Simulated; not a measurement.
# C4Nd2, r2SCAN: a self-consistent calculation at fixed positions

Program: an electronic-structure code (development build), plane waves with its own PAW datasets. The cell matches entry 1528323 of the Crystallography Open Database, at 1.040 times its volume per atom.

## Input

Lengths are in Å, energies in eV and positions fractional. Keys for the starting density, mixing and convergence are left out.

```yaml
crystal:
  lattice:
    - [0.0, 3.87039044, 0.0]
    - [1.93519522, -1.93519522, 3.23714594]
    - [-3.87039044, 0.0, 6.47429187]
  atoms:
    - { symbol: C, position: [0.1995, 0.399, 0.1995] }
    - { symbol: C, position: [0.6995, 0.399, 0.6995] }
    - { symbol: C, position: [0.3005, 0.601, 0.3005] }
    - { symbol: C, position: [0.8005, 0.601, 0.8005] }
    - { symbol: Nd, position: [0.0, 0.0, 0.0] }
    - { symbol: Nd, position: [0.5, 0.0, 0.5] }
kpoints:
  mp_grid: { grid: [5, 5, 3], shift: [0.0, 0.5, 0.5] }
magnetization:
  spin_polarized: true
scf:
  occupations: { method: fermi_dirac }
hamiltonian:
  pseudopotentials: { kind: paw }
  xc: r2scan
basis:
  ecutwfc: 500
```

## Result

- Free energy: -15699.2194 eV per cell, -2616.5366 eV per atom (its zero depends on the PAW datasets)
- Energy extrapolated to zero smearing: -15699.1671 eV per cell
- Valence electrons: 44
- k-points at the start of the run: 38 (the crystal's symmetry wasn't imposed)
- Spin: collinear
- Total spin moment of the cell: about 6.7 μB

Electrons near each atom are the smooth valence density's integral over a sphere (radii in Å: C 1.06, Nd 1.40). The spheres may overlap, only waves up to 11 Å⁻¹ are summed, and the values aren't ionic charges. The spin moments are the program's own, from other spheres that don't overlap.

| Atom | Electrons | Spin moment, μB |
|---|---|---|
| C 1 | 4.18 | -0.01 |
| C 2 | 4.18 | -0.01 |
| C 3 | 4.18 | -0.01 |
| C 4 | 4.18 | -0.01 |
| Nd 5 | 11.47 | 3.12 |
| Nd 6 | 11.47 | 3.12 |

Long-wave Fourier components of the smooth valence density, as its integral over the cell times exp(-iG·r), in electrons:

| h k l | d, Å | Re | Im |
|---|---|---|---|
| 0 1 0 | 3.322 | 6.33 | 0.00 |
| 1 0 1 | 3.322 | 6.34 | 0.00 |
| 1 -1 -1 | 3.322 | 6.34 | 0.00 |
| 0 0 2 | 3.322 | 6.34 | 0.00 |
| 0 1 2 | 3.237 | 16.9 | 0.00 |
| 1 0 -1 | 2.737 | 20.4 | 0.00 |
| 1 -1 1 | 2.737 | 20.4 | 0.00 |
| 1 1 1 | 2.090 | 8.64 | 0.00 |
| 1 -2 -1 | 2.090 | 8.64 | 0.00 |
| 1 0 3 | 2.090 | 8.64 | 0.00 |
| 1 -1 -3 | 2.090 | 8.64 | 0.00 |
| 2 -1 0 | 1.935 | 10.4 | 0.00 |
| 0 1 -2 | 1.935 | 10.4 | 0.00 |
| 0 2 2 | 1.885 | 6.64 | 0.00 |

This state isn't known to be the ground state. An open f shell has many self-consistent states, and a run often ends in a higher one.
